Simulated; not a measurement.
# Se, r2SCAN: a self-consistent calculation at fixed positions

Program: an electronic-structure code (development build), plane waves with its own PAW datasets. The system is an isolated atom, molecule or cluster in a periodic box.

## Input

Lengths are in Å, energies in eV and positions fractional. Keys for the starting density, mixing and convergence are left out.

```yaml
crystal:
  lattice:
    - [11.582561, 0.0, 0.0]
    - [0.0, 11.228958, 0.0]
    - [0.0, 0.0, 9.112544]
  atoms:
    - { symbol: Se, position: [0.818808, 0.84089, 0.999463] }
kpoints:
  mp_grid: { grid: [1, 1, 1], shift: [0.0, 0.0, 0.0] }
magnetization:
  spin_polarized: false
scf:
  occupations: { method: fermi_dirac, width: 0.1144 }
  lower_state_search: "off"
hamiltonian:
  pseudopotentials: { kind: paw }
  xc: r2scan
basis:
  ecutwfc: 500
```

## Result

- Free energy: -5474.6834 eV per cell, -5474.6834 eV per atom (its zero depends on the PAW datasets)
- Energy extrapolated to zero smearing: -5474.4649 eV per cell
- Valence electrons: 16
- k-points at the start of the run: 1
- Spin: not polarised

Electrons near each atom are the smooth valence density's integral over a sphere (radii in Å: Se 1.40). The spheres may overlap, only waves up to 11 Å⁻¹ are summed, and the values aren't ionic charges.

| Atom | Electrons |
|---|---|
| Se 1 | 14.47 |

Long-wave Fourier components of the smooth valence density, as its integral over the cell times exp(-iG·r), in electrons:

| h k l | d, Å | Re | Im |
|---|---|---|---|
| 1 0 0 | 11.583 | 6.49 | 14.1 |
| 0 1 0 | 11.229 | 8.35 | 13.0 |
| 0 0 1 | 9.113 | 15.2 | 0.05 |
| 1 1 0 | 8.062 | -8.04 | 12.6 |
| 1 -1 0 | 8.062 | 14.8 | 2.07 |
| 1 0 1 | 7.162 | 6.12 | 13.4 |
| 1 0 -1 | 7.162 | 6.22 | 13.3 |
| 0 1 1 | 7.076 | 7.90 | 12.4 |
| 0 1 -1 | 7.076 | 7.98 | 12.3 |
| 1 1 1 | 6.038 | -7.70 | 12.0 |
| 1 1 -1 | 6.038 | -7.62 | 12.0 |
| 1 -1 1 | 6.038 | 14.1 | 2.02 |
| 1 -1 -1 | 6.038 | 14.1 | 1.92 |
| 2 0 0 | 5.791 | -9.17 | 10.7 |

This state isn't known to be the ground state.
